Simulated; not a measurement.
# Na2Si2Al2, a composed functional: a self-consistent calculation at fixed positions

Program: an electronic-structure code (development build), plane waves with its own PAW datasets. The cell is a known structure type with other elements put in, at an estimated volume. It was generated, and needn't be a real material.

## Input

Lengths are in Å, energies in eV and positions fractional. Keys for the starting density, mixing and convergence are left out.

```yaml
crystal:
  lattice:
    - [4.094481, 0.0, 0.0]
    - [0.0, 4.094481, 0.0]
    - [0.0, 0.0, 7.303004]
  atoms:
    - { symbol: Na, position: [0.25, 0.25, 0.618] }
    - { symbol: Na, position: [0.75, 0.75, 0.382] }
    - { symbol: Si, position: [0.25, 0.25, 0.217] }
    - { symbol: Si, position: [0.75, 0.75, 0.783] }
    - { symbol: Al, position: [0.75, 0.25, 0.0] }
    - { symbol: Al, position: [0.25, 0.75, 0.0] }
kpoints:
  mp_grid: { grid: [3, 3, 2], shift: [0, 0, 0] }
magnetization:
  spin_polarized: false
scf:
  occupations: { method: fermi_dirac }
hamiltonian:
  pseudopotentials: { kind: paw }
  xc: { exchange: pbe, correlation: pbe, exx: { coeff: 0.117 } }
basis:
  ecutwfc: 420
```

## Result

The hybrid ran on the mesh above. Its free energy and density were then corrected to a 5×5×3 mesh, by adding the change that a PBE run showed between the two meshes.

- Free energy: -5321.2793 eV per cell, -886.8799 eV per atom (its zero depends on the PAW datasets)
- Valence electrons: 32
- k-points at the start of the run: 6
- Spin: not polarised

Electrons near each atom are the smooth valence density's integral over a sphere (radii in Å: Na 1.40, Si 1.40, Al 1.40). The spheres may overlap, only waves up to 11 Å⁻¹ are summed, and the values aren't ionic charges.

| Atom | Electrons |
|---|---|
| Na 1 | 8.29 |
| Na 2 | 8.29 |
| Si 3 | 3.34 |
| Si 4 | 3.34 |
| Al 5 | 2.15 |
| Al 6 | 2.15 |

Long-wave Fourier components of the smooth valence density, as its integral over the cell times exp(-iG·r), in electrons:

| h k l | d, Å | Re | Im |
|---|---|---|---|
| 0 0 1 | 7.303 | -6.37 | 0.00 |
| 0 0 2 | 3.651 | -0.12 | 0.00 |
| 0 1 1 | 3.571 | 6.20 | 0.00 |
| 0 1 -1 | 3.571 | -6.20 | 0.00 |
| 1 0 1 | 3.571 | 6.20 | 0.00 |
| 1 0 -1 | 3.571 | -6.20 | 0.00 |
| 1 1 0 | 2.895 | -14.3 | 0.00 |
| 1 -1 0 | 2.895 | 14.3 | 0.00 |
| 0 1 2 | 2.725 | -13.4 | 0.00 |
| 0 1 -2 | 2.725 | 13.4 | 0.00 |
| 1 0 2 | 2.725 | -13.4 | 0.00 |
| 1 0 -2 | 2.725 | 13.4 | 0.00 |
| 1 1 1 | 2.691 | 9.61 | 0.00 |
| 1 1 -1 | 2.691 | 9.61 | 0.00 |

This state isn't known to be the ground state.
